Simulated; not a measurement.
# Ir4As4Se4Ge2, a composed functional +U: a self-consistent calculation at fixed positions

Program: an electronic-structure code (development build), plane waves with its own PAW datasets. The cell is a known structure type with other elements put in, at an estimated volume. It was generated, and needn't be a real material.

## Input

Lengths are in Å, energies in eV and positions fractional. Keys for the starting density, mixing and convergence are left out.

```yaml
crystal:
  lattice:
    - [6.418177, 0.0, 0.0]
    - [0.0, 6.303949, 0.0]
    - [-2.573837, 0.0, 7.722388]
  atoms:
    - { symbol: Ir, position: [0.24439, 0.25, 0.06045] }
    - { symbol: Ir, position: [0.75561, 0.75, 0.93955] }
    - { symbol: As, position: [0.62101, 0.25, 0.41838] }
    - { symbol: As, position: [0.37899, 0.75, 0.58162] }
    - { symbol: Se, position: [0.00214, 0.49511, 0.23956] }
    - { symbol: Se, position: [0.99786, 0.99511, 0.76044] }
    - { symbol: Se, position: [0.99786, 0.50489, 0.76044] }
    - { symbol: Se, position: [0.00214, 0.00489, 0.23956] }
    - { symbol: Ge, position: [0.7862, 0.25, 0.70409] }
    - { symbol: Ge, position: [0.2138, 0.75, 0.29591] }
    - { symbol: Ir, position: [0.21461, 0.25, 0.55179] }
    - { symbol: Ir, position: [0.78539, 0.75, 0.44821] }
    - { symbol: As, position: [0.59793, 0.25, 0.88679] }
    - { symbol: As, position: [0.40207, 0.75, 0.11321] }
kpoints:
  mp_grid: { grid: [3, 3, 3], shift: [0.5, 0.0, 0.0] }
magnetization:
  spin_polarized: false
scf:
  occupations: { method: gaussian, width: 0.0303 }
  lower_state_search: "off"
hamiltonian:
  pseudopotentials: { kind: paw }
  xc: { exchange: r2scan, correlation: pbe }
  hubbard:
    projectors: all-electron-ortho-atomic
    sites: [{ species: Ir, l: d, u_eff: 0.54 }]
basis:
  ecutwfc: 500
```

## Result

- Free energy: -97737.4742 eV per cell, -6981.2482 eV per atom (its zero depends on the PAW datasets)
- Energy extrapolated to zero smearing: -97737.4721 eV per cell
- Valence electrons: 220
- k-points at the start of the run: 10
- Spin: not polarised

Electrons near each atom are the smooth valence density's integral over a sphere (radii in Å: Ir 1.40, As 1.40, Se 1.40, Ge 1.40). The spheres may overlap, only waves up to 11 Å⁻¹ are summed, and the values aren't ionic charges.

| Atom | Electrons |
|---|---|
| Ir 1 | 15.46 |
| Ir 2 | 15.46 |
| As 3 | 13.83 |
| As 4 | 13.83 |
| Se 5 | 15.26 |
| Se 6 | 15.26 |
| Se 7 | 15.26 |
| Se 8 | 15.26 |
| Ge 9 | 14.27 |
| Ge 10 | 14.27 |
| Ir 11 | 15.47 |
| Ir 12 | 15.47 |
| As 13 | 13.91 |
| As 14 | 13.91 |

Eigenvalues of the Hubbard occupation matrices (for one spin):

- Ir 1 5d: 0.62 0.78 0.82 0.84 0.96
- Ir 2 5d: 0.62 0.78 0.82 0.84 0.96
- Ir 11 5d: 0.65 0.77 0.82 0.85 0.94
- Ir 12 5d: 0.65 0.77 0.82 0.85 0.94

Long-wave Fourier components of the smooth valence density, as its integral over the cell times exp(-iG·r), in electrons:

| h k l | d, Å | Re | Im |
|---|---|---|---|
| 0 0 1 | 7.722 | -7.24 | 0.00 |
| 1 0 0 | 6.089 | 29.2 | 0.00 |
| 1 0 -1 | 5.746 | 23.8 | 0.00 |
| 0 1 1 | 4.883 | 23.7 | 0.00 |
| 0 1 -1 | 4.883 | -23.7 | 0.00 |
| 1 1 0 | 4.380 | 1.40 | 0.00 |
| 1 -1 0 | 4.380 | -1.40 | 0.00 |
| 1 1 -1 | 4.247 | -10.8 | 0.00 |
| 1 -1 -1 | 4.247 | 10.8 | 0.00 |
| 1 0 1 | 4.182 | -26.2 | 0.00 |
| 0 0 2 | 3.861 | -15.2 | 0.00 |
| 1 0 -2 | 3.859 | -13.6 | 0.00 |
| 1 1 1 | 3.485 | -8.93 | 0.00 |
| 1 -1 1 | 3.485 | 8.93 | 0.00 |

This state isn't known to be the ground state.
